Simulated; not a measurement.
# CeZn3, PBE: a self-consistent calculation at fixed positions

Program: an electronic-structure code (development build), plane waves with its own PAW datasets. The cell is a known structure type with other elements put in, then strained and with its atoms displaced. It was generated, and needn't be a real material.

## Input

Lengths are in Å, energies in eV and positions fractional. Keys for the starting density, mixing and convergence are left out.

```yaml
crystal:
  lattice:
    - [-0.000745, 3.503223, 3.503272]
    - [3.500381, 0.001821, 3.500706]
    - [3.502454, 3.502729, -0.000251]
  atoms:
    - { symbol: Ce, position: [0.08871, 0.958094, 0.01441] }
    - { symbol: Zn, position: [0.261017, 0.236008, 0.233804] }
    - { symbol: Zn, position: [0.786556, 0.700889, 0.700343] }
    - { symbol: Zn, position: [0.419252, 0.545536, 0.494814] }
kpoints:
  mp_grid: { grid: [5, 5, 5], shift: [0.0, 0.0, 0.0] }
magnetization:
  spin_polarized: false
scf:
  occupations: { method: fermi_dirac }
  lower_state_search: "off"
hamiltonian:
  pseudopotentials: { kind: paw }
  xc: pbe
basis:
  ecutwfc: 420
```

## Result

- Free energy: -16532.8017 eV per cell, -4133.2004 eV per atom (its zero depends on the PAW datasets)
- Energy extrapolated to zero smearing: -16532.6981 eV per cell
- Valence electrons: 48
- k-points at the start of the run: 63
- Spin: not polarised

Electrons near each atom are the smooth valence density's integral over a sphere (radii in Å: Ce 1.40, Zn 1.40). The spheres may overlap, only waves up to 11 Å⁻¹ are summed, and the values aren't ionic charges.

| Atom | Electrons |
|---|---|
| Ce 1 | 9.42 |
| Zn 2 | 11.20 |
| Zn 3 | 11.22 |
| Zn 4 | 11.14 |

Long-wave Fourier components of the smooth valence density, as its integral over the cell times exp(-iG·r), in electrons:

| h k l | d, Å | Re | Im |
|---|---|---|---|
| 1 0 0 | 4.045 | -1.19 | -8.59 |
| 0 0 1 | 4.045 | -4.91 | -1.39 |
| 1 1 1 | 4.044 | -0.59 | -4.39 |
| 0 1 0 | 4.041 | -4.84 | 4.11 |
| 1 1 0 | 3.502 | -3.84 | -0.57 |
| 1 0 1 | 3.502 | -5.90 | 0.12 |
| 0 1 1 | 3.502 | -1.91 | -8.32 |
| 1 0 -1 | 2.477 | 23.1 | -3.07 |
| 2 1 1 | 2.477 | 22.0 | 4.28 |
| 1 1 2 | 2.477 | 22.8 | 7.23 |
| 1 -1 0 | 2.476 | 21.0 | -1.87 |
| 0 1 -1 | 2.475 | 24.8 | -1.45 |
| 1 2 1 | 2.475 | 23.5 | 5.76 |
| 2 1 0 | 2.113 | -4.32 | -5.80 |

This state isn't known to be the ground state.
